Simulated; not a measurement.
# Hg3La, r2SCAN: a self-consistent calculation at fixed positions

Program: an electronic-structure code (development build), plane waves with its own PAW datasets. The cell is a known structure type with other elements put in, then strained and with its atoms displaced. It was generated, and needn't be a real material.

## Input

Lengths are in Å, energies in eV and positions fractional. Keys for the starting density, mixing and convergence are left out.

```yaml
crystal:
  lattice:
    - [4.624203, -0.001393, 0.010478]
    - [-0.001393, 4.60602, -0.031045]
    - [0.010478, -0.031045, 4.581016]
  atoms:
    - { symbol: Hg, position: [0.955746, 0.491467, 0.523161] }
    - { symbol: Hg, position: [0.472614, 0.99496, 0.501005] }
    - { symbol: Hg, position: [0.532389, 0.500914, 0.033872] }
    - { symbol: La, position: [0.004263, 0.039069, 0.021887] }
kpoints:
  mp_grid: { grid: [4, 4, 4], shift: [0.0, 0.5, 0.0] }
magnetization:
  spin_polarized: false
scf:
  occupations: { method: fermi_dirac, width: 0.0378 }
  lower_state_search: "off"
hamiltonian:
  pseudopotentials: { kind: paw }
  xc: r2scan
basis:
  ecutwfc: 500
```

## Result

- Free energy: -47749.4303 eV per cell, -11937.3576 eV per atom (its zero depends on the PAW datasets)
- Energy extrapolated to zero smearing: -47749.4213 eV per cell
- Valence electrons: 71
- k-points at the start of the run: 32
- Spin: not polarised

Electrons near each atom are the smooth valence density's integral over a sphere (radii in Å: Hg 1.40, La 1.40). The spheres may overlap, only waves up to 11 Å⁻¹ are summed, and the values aren't ionic charges.

| Atom | Electrons |
|---|---|
| Hg 1 | 18.68 |
| Hg 2 | 18.66 |
| Hg 3 | 18.68 |
| La 4 | 8.24 |

Long-wave Fourier components of the smooth valence density, as its integral over the cell times exp(-iG·r), in electrons:

| h k l | d, Å | Re | Im |
|---|---|---|---|
| 1 0 0 | 4.624 | -9.44 | 4.74 |
| 0 1 0 | 4.606 | -9.54 | -1.96 |
| 0 0 1 | 4.581 | -9.66 | -1.89 |
| 0 1 -1 | 3.270 | -8.87 | -1.10 |
| 1 -1 0 | 3.264 | -8.77 | -6.48 |
| 1 1 0 | 3.262 | -8.32 | -11.1 |
| 1 0 1 | 3.262 | -7.89 | 5.15 |
| 1 0 -1 | 3.247 | -7.97 | -2.70 |
| 0 1 1 | 3.226 | -8.90 | -0.37 |
| 1 -1 1 | 2.675 | 35.8 | -1.86 |
| 1 1 -1 | 2.665 | 35.2 | 7.12 |
| 1 1 1 | 2.649 | 34.8 | -1.51 |
| 1 -1 -1 | 2.642 | 35.3 | 6.84 |
| 2 0 0 | 2.312 | 28.1 | 4.36 |

This state isn't known to be the ground state.
